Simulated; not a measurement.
# C2H3, r2SCAN: a self-consistent calculation at fixed positions

Program: an electronic-structure code (development build), plane waves with its own PAW datasets. The system is an isolated atom, molecule or cluster in a periodic box.

## Input

Lengths are in Å, energies in eV and positions fractional. Keys for the starting density, mixing and convergence are left out.

```yaml
crystal:
  lattice:
    - [11.935672, 0.0, 0.0]
    - [0.0, 10.395535, 0.0]
    - [0.0, 0.0, 11.234654]
  atoms:
    - { symbol: C, position: [0.534101971, 0.518808809, 0.487999251], spin: 0.0 }
    - { symbol: C, position: [0.463355852, 0.55655015, 0.566342534], spin: 1.0 }
    - { symbol: H, position: [0.505649164, 0.44344985, 0.424353474], spin: 0.0 }
    - { symbol: H, position: [0.61788363, 0.548570672, 0.479443086], spin: 0.0 }
    - { symbol: H, position: [0.38211637, 0.519947906, 0.575646526], spin: 0.0 }
kpoints:
  mp_grid: { grid: [1, 1, 1], shift: [0.0, 0.0, 0.0] }
magnetization:
  spin_polarized: true
scf:
  occupations: { method: fermi_dirac }
hamiltonian:
  pseudopotentials: { kind: paw }
  xc: r2scan
basis:
  ecutwfc: 500
```

## Result

- Free energy: -548.3344 eV per cell, -109.6669 eV per atom (its zero depends on the PAW datasets)
- Energy extrapolated to zero smearing: -548.3344 eV per cell
- Valence electrons: 11
- k-points at the start of the run: 1
- Spin: collinear
- Total spin moment of the cell: about 1.0 μB

Electrons near each atom are the smooth valence density's integral over a sphere (radii in Å: C 1.06, H 0.66). The spheres may overlap, only waves up to 11 Å⁻¹ are summed, and the values aren't ionic charges. The spin moments are the program's own, from other spheres that don't overlap.

| Atom | Electrons | Spin moment, μB |
|---|---|---|
| C 1 | 4.70 | -0.02 |
| C 2 | 4.31 | 0.17 |
| H 3 | 0.83 | 0.04 |
| H 4 | 0.91 | 0.02 |
| H 5 | 0.91 | 0.02 |

Long-wave Fourier components of the smooth valence density, as its integral over the cell times exp(-iG·r), in electrons:

| h k l | d, Å | Re | Im |
|---|---|---|---|
| 1 0 0 | 11.936 | -9.98 | -0.02 |
| 0 0 1 | 11.235 | -10.0 | 1.19 |
| 0 1 0 | 10.396 | -10.1 | 1.91 |
| 1 0 1 | 8.181 | 9.84 | -1.15 |
| 1 0 -1 | 8.181 | 8.33 | 0.93 |
| 1 1 0 | 7.839 | 9.31 | -1.72 |
| 1 -1 0 | 7.839 | 9.03 | 1.69 |
| 0 1 1 | 7.630 | 8.59 | -2.79 |
| 0 1 -1 | 7.630 | 9.85 | -0.67 |
| 1 1 1 | 6.429 | -8.57 | 2.76 |
| 1 1 -1 | 6.429 | -8.36 | 0.58 |
| 1 -1 1 | 6.429 | -9.55 | -0.66 |
| 1 -1 -1 | 6.429 | -6.99 | -2.15 |
| 2 0 0 | 5.968 | 7.45 | 0.02 |

This state isn't known to be the ground state.
